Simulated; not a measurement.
# Sn2Ni2Y, PBE: a self-consistent calculation at fixed positions

Program: an electronic-structure code (development build), plane waves with its own PAW datasets. The cell is a known structure type with other elements put in, then strained and with its atoms displaced. It was generated, and needn't be a real material.

## Input

Lengths are in Å, energies in eV and positions fractional. Keys for the starting density, mixing and convergence are left out.

```yaml
crystal:
  lattice:
    - [-0.028037, 3.954582, -0.038196]
    - [4.02493, -0.028037, -0.049623]
    - [2.058446, 2.009457, -5.131588]
  atoms:
    - { symbol: Sn, position: [0.379183, 0.408436, 0.206096] }
    - { symbol: Sn, position: [0.666932, 0.722379, 0.764748] }
    - { symbol: Ni, position: [0.789214, 0.241663, 0.508583] }
    - { symbol: Ni, position: [0.291791, 0.6787, 0.476718] }
    - { symbol: "Y", position: [0.998146, 0.026366, 0.965653] }
kpoints:
  mp_grid: { grid: [5, 5, 4], shift: [0.0, 0.5, 0.5] }
magnetization:
  spin_polarized: false
scf:
  occupations: { method: fermi_dirac }
  lower_state_search: "off"
hamiltonian:
  pseudopotentials: { kind: paw }
  xc: pbe
basis:
  ecutwfc: 420
```

## Result

- Free energy: -27573.0732 eV per cell, -5514.6146 eV per atom (its zero depends on the PAW datasets)
- Energy extrapolated to zero smearing: -27573.0228 eV per cell
- Valence electrons: 75
- k-points at the start of the run: 50
- Spin: not polarised

Electrons near each atom are the smooth valence density's integral over a sphere (radii in Å: Sn 1.40, Ni 1.38, Y 1.40). The spheres may overlap, only waves up to 11 Å⁻¹ are summed, and the values aren't ionic charges.

| Atom | Electrons |
|---|---|
| Sn 1 | 13.10 |
| Sn 2 | 13.35 |
| Ni 3 | 18.39 |
| Ni 4 | 18.02 |
| Y 5 | 9.15 |

Long-wave Fourier components of the smooth valence density, as its integral over the cell times exp(-iG·r), in electrons:

| h k l | d, Å | Re | Im |
|---|---|---|---|
| 0 0 1 | 5.086 | -20.1 | 0.66 |
| 0 1 1 | 3.773 | -1.88 | 8.57 |
| 0 1 0 | 3.711 | -8.91 | 1.68 |
| 1 0 1 | 3.709 | -13.3 | 2.98 |
| 1 0 0 | 3.662 | -5.40 | 1.86 |
| 1 -1 0 | 2.841 | -2.96 | 17.6 |
| 1 1 1 | 2.800 | -8.47 | -6.82 |
| 0 1 2 | 2.624 | -2.10 | -2.88 |
| 1 0 2 | 2.598 | 12.9 | 1.28 |
| 0 1 -1 | 2.562 | 15.1 | -5.97 |
| 1 0 -1 | 2.550 | 15.7 | -3.82 |
| 0 0 2 | 2.543 | 15.4 | 1.66 |
| 1 1 2 | 2.485 | 34.6 | -0.03 |
| 1 -1 -1 | 2.484 | 27.6 | -11.8 |

This state isn't known to be the ground state.
